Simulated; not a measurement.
# PrCuGa3, r2SCAN: a self-consistent calculation at fixed positions

Program: an electronic-structure code (development build), plane waves with its own PAW datasets. The cell matches entry 4344613 of the Crystallography Open Database, at 1.034 times its volume per atom.

## Input

Lengths are in Å, energies in eV and positions fractional. Keys for the starting density, mixing and convergence are left out.

```yaml
crystal:
  lattice:
    - [-2.12806759, 2.12806759, 5.3029786]
    - [2.12806759, -2.12806759, 5.3029786]
    - [2.12806759, 2.12806759, -5.3029786]
  atoms:
    - { symbol: Pr, position: [0.1486, 0.1486, 0.0], spin: 2.0 }
    - { symbol: Cu, position: [0.51808, 0.51808, 0.0], spin: 1.0 }
    - { symbol: Ga, position: [0.89842, 0.39842, 0.5] }
    - { symbol: Ga, position: [0.39842, 0.89842, 0.5] }
    - { symbol: Ga, position: [0.7444, 0.7444, 0.0] }
kpoints:
  mp_grid: { grid: [5, 5, 6], shift: [0.5, 0.5, 0.5] }
magnetization:
  spin_polarized: true
scf:
  occupations: { method: fermi_dirac, width: 0.0343 }
hamiltonian:
  pseudopotentials: { kind: paw }
  xc: r2scan
basis:
  ecutwfc: 500
```

## Result

- Free energy: -24953.6187 eV per cell, -4990.7237 eV per atom (its zero depends on the PAW datasets)
- Energy extrapolated to zero smearing: -24953.6130 eV per cell
- Valence electrons: 71
- k-points at the start of the run: 45
- Spin: collinear
- Total spin moment of the cell: about 2.3 μB

Electrons near each atom are the smooth valence density's integral over a sphere (radii in Å: Pr 1.40, Cu 1.40, Ga 1.40). The spheres may overlap, only waves up to 11 Å⁻¹ are summed, and the values aren't ionic charges. The spin moments are the program's own, from other spheres that don't overlap.

| Atom | Electrons | Spin moment, μB |
|---|---|---|
| Pr 1 | 10.37 | 2.20 |
| Cu 2 | 18.75 | 0.00 |
| Ga 3 | 12.08 | -0.01 |
| Ga 4 | 12.08 | -0.01 |
| Ga 5 | 12.26 | 0.00 |

Long-wave Fourier components of the smooth valence density, as its integral over the cell times exp(-iG·r), in electrons:

| h k l | d, Å | Re | Im |
|---|---|---|---|
| 1 1 -1 | 5.303 | 9.33 | 7.85 |
| 0 1 0 | 3.950 | -11.9 | 6.03 |
| 0 1 -1 | 3.950 | -11.9 | 6.03 |
| 1 0 0 | 3.950 | -11.9 | 6.03 |
| 1 0 -1 | 3.950 | -11.9 | 6.03 |
| 0 0 1 | 3.010 | 11.0 | 0.00 |
| 1 -1 0 | 3.010 | 11.0 | 0.00 |
| 1 2 -2 | 2.720 | -16.7 | -5.53 |
| 1 2 -1 | 2.720 | -16.7 | -5.53 |
| 2 1 -2 | 2.720 | -16.7 | -5.53 |
| 2 1 -1 | 2.720 | -16.7 | -5.53 |
| 2 2 -2 | 2.651 | 2.88 | 7.11 |
| 0 2 -1 | 2.617 | -1.31 | -24.0 |
| 1 1 0 | 2.617 | -1.32 | -24.0 |

This state isn't known to be the ground state. An open f shell has many self-consistent states, and a run often ends in a higher one.
